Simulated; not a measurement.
# Cu2Sc2Ge4, r2SCAN: a self-consistent calculation at fixed positions

Program: an electronic-structure code (development build), plane waves with its own PAW datasets. The cell is a known structure type with other elements put in, at an estimated volume. It was generated, and needn't be a real material.

## Input

Lengths are in Å, energies in eV and positions fractional. Keys for the starting density, mixing and convergence are left out.

```yaml
crystal:
  lattice:
    - [3.58535174, 0.0, 0.0]
    - [1.79262064, 3.10510544, 0.0]
    - [0.0, 0.0, 12.71739828]
  atoms:
    - { symbol: Cu, position: [0.6666, 0.6667, 0.25] }
    - { symbol: Cu, position: [0.3333, 0.3333, 0.75] }
    - { symbol: Sc, position: [0.0, 0.0, 0.0] }
    - { symbol: Sc, position: [0.0, 0.0, 0.5] }
    - { symbol: Ge, position: [0.6666, 0.6667, 0.08943] }
    - { symbol: Ge, position: [0.3333, 0.3333, 0.58943] }
    - { symbol: Ge, position: [0.6666, 0.6667, 0.41057] }
    - { symbol: Ge, position: [0.3333, 0.3334, 0.91057] }
kpoints:
  mp_grid: { grid: [6, 6, 2], shift: [0.0, 0.0, 0.0] }
magnetization:
  spin_polarized: false
scf:
  occupations: { method: fermi_dirac }
  lower_state_search: "off"
hamiltonian:
  pseudopotentials: { kind: paw }
  xc: r2scan
basis:
  ecutwfc: 500
```

## Result

- Free energy: -34744.6856 eV per cell, -4343.0857 eV per atom (its zero depends on the PAW datasets)
- Energy extrapolated to zero smearing: -34744.6112 eV per cell
- Valence electrons: 116
- k-points at the start of the run: 40
- Spin: not polarised

Electrons near each atom are the smooth valence density's integral over a sphere (radii in Å: Cu 1.40, Sc 1.40, Ge 1.40). The spheres may overlap, only waves up to 11 Å⁻¹ are summed, and the values aren't ionic charges.

| Atom | Electrons |
|---|---|
| Cu 1 | 18.94 |
| Cu 2 | 18.94 |
| Sc 3 | 10.48 |
| Sc 4 | 10.48 |
| Ge 5 | 13.68 |
| Ge 6 | 13.67 |
| Ge 7 | 13.67 |
| Ge 8 | 13.68 |

Long-wave Fourier components of the smooth valence density, as its integral over the cell times exp(-iG·r), in electrons:

| h k l | d, Å | Re | Im |
|---|---|---|---|
| 0 0 2 | 6.359 | 5.51 | 0.00 |
| 0 0 4 | 3.179 | 18.4 | 0.00 |
| 0 1 0 | 3.105 | -21.4 | 0.00 |
| 1 0 0 | 3.105 | -21.4 | -0.01 |
| 1 1 0 | 3.105 | -21.4 | -0.01 |
| 0 1 1 | 3.017 | 43.2 | 0.00 |
| 0 1 -1 | 3.017 | -43.2 | 0.01 |
| 1 0 1 | 3.016 | 43.2 | 0.01 |
| 1 0 -1 | 3.016 | -43.2 | -0.01 |
| 1 1 1 | 3.016 | -43.2 | -0.01 |
| 1 1 -1 | 3.016 | 43.2 | 0.01 |
| 0 1 2 | 2.790 | 18.0 | 0.00 |
| 0 1 -2 | 2.790 | 18.0 | 0.01 |
| 1 0 2 | 2.790 | 18.0 | 0.00 |

This state isn't known to be the ground state.
